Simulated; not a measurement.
# Co4C4O12, PBE +U: a self-consistent calculation at fixed positions

Program: an electronic-structure code (development build), plane waves with its own PAW datasets. The cell matches entry 1548825 of the Crystallography Open Database, at 0.981 times its volume per atom.

## Input

Lengths are in Å, energies in eV and positions fractional. Keys for the starting density, mixing and convergence are left out.

```yaml
crystal:
  lattice:
    - [0.0, 2.67473421, 9.91320201]
    - [4.6327609, 0.0, 0.0]
    - [0.0, -2.67472428, 4.956601]
  atoms:
    - { symbol: Co, position: [0.0, 0.0, 0.0], spin: 3.0 }
    - { symbol: Co, position: [0.5, 0.5, 0.0], spin: 3.0 }
    - { symbol: Co, position: [0.0, 0.5, 0.5], spin: -3.0 }
    - { symbol: Co, position: [0.5, 0.0, 0.5], spin: -3.0 }
    - { symbol: C, position: [0.25, 0.0, 0.25] }
    - { symbol: C, position: [0.75, 0.5, 0.25] }
    - { symbol: C, position: [0.25, 0.5, 0.75] }
    - { symbol: C, position: [0.75, 0.0, 0.75] }
    - { symbol: O, position: [0.25, 0.2766, 0.25] }
    - { symbol: O, position: [0.75, 0.7766, 0.25] }
    - { symbol: O, position: [0.3883, 0.8617, 0.9734] }
    - { symbol: O, position: [0.8883, 0.3617, 0.9734] }
    - { symbol: O, position: [0.1117, 0.8617, 0.5266] }
    - { symbol: O, position: [0.6117, 0.3617, 0.5266] }
    - { symbol: O, position: [0.25, 0.2234, 0.75] }
    - { symbol: O, position: [0.75, 0.7234, 0.75] }
    - { symbol: O, position: [0.1117, 0.6383, 0.0266] }
    - { symbol: O, position: [0.6117, 0.1383, 0.0266] }
    - { symbol: O, position: [0.3883, 0.6383, 0.4734] }
    - { symbol: O, position: [0.8883, 0.1383, 0.4734] }
kpoints:
  mp_grid: { grid: [3, 4, 5], shift: [0.0, 0.0, 0.5] }
magnetization:
  spin_polarized: true
scf:
  occupations: { method: fermi_dirac }
hamiltonian:
  pseudopotentials: { kind: paw }
  xc: pbe
  hubbard:
    projectors: atomic
    sites: [{ species: Co, l: d, u: 5.31, j: 0.47 }]
basis:
  ecutwfc: 420
```

## Result

- Free energy: -28306.1921 eV per cell, -1415.3096 eV per atom (its zero depends on the PAW datasets)
- Energy extrapolated to zero smearing: -28306.1921 eV per cell
- Valence electrons: 156
- k-points at the start of the run: 31
- Spin: collinear
- Total spin moment of the cell: about 0.0 μB

Electrons near each atom are the smooth valence density's integral over a sphere (radii in Å: Co 1.39, C 1.06, O 0.95). The spheres may overlap, only waves up to 11 Å⁻¹ are summed, and the values aren't ionic charges. The spin moments are the program's own, from other spheres that don't overlap.

| Atom | Electrons | Spin moment, μB |
|---|---|---|
| Co 1 | 16.34 | 2.62 |
| Co 2 | 16.34 | 2.62 |
| Co 3 | 16.34 | -2.62 |
| Co 4 | 16.34 | -2.62 |
| C 5 | 6.03 | 0.00 |
| C 6 | 6.03 | 0.00 |
| C 7 | 6.03 | 0.00 |
| C 8 | 6.03 | 0.00 |
| O 9 | 6.02 | 0.00 |
| O 10 | 6.02 | 0.00 |
| O 11 | 6.02 | 0.00 |
| O 12 | 6.02 | 0.00 |
| O 13 | 6.02 | 0.00 |
| O 14 | 6.02 | 0.00 |
| O 15 | 6.02 | 0.00 |
| O 16 | 6.02 | 0.00 |
| O 17 | 6.02 | 0.00 |
| O 18 | 6.02 | 0.00 |
| O 19 | 6.02 | 0.00 |
| O 20 | 6.02 | 0.00 |

Long-wave Fourier components of the smooth valence density, as its integral over the cell times exp(-iG·r), in electrons:

| h k l | d, Å | Re | Im |
|---|---|---|---|
| 2 0 0 | 3.531 | 30.9 | 0.00 |
| 1 1 1 | 3.531 | 30.9 | 0.00 |
| 1 -1 1 | 3.531 | 30.9 | 0.00 |
| 3 1 1 | 2.727 | 65.6 | 0.00 |
| 3 -1 1 | 2.727 | 65.6 | 0.00 |
| 2 0 2 | 2.727 | 65.6 | 0.00 |
| 4 0 2 | 2.478 | -8.05 | 0.00 |
| 1 1 -1 | 2.316 | 29.7 | 0.00 |
| 1 -1 -1 | 2.316 | 29.7 | 0.00 |
| 0 2 0 | 2.316 | 29.7 | 0.00 |
| 3 1 0 | 2.099 | 29.7 | 0.00 |
| 3 -1 0 | 2.099 | -29.7 | 0.00 |
| 1 1 2 | 2.099 | 29.7 | 0.00 |
| 1 -1 2 | 2.099 | -29.7 | 0.00 |

This state isn't known to be the ground state.
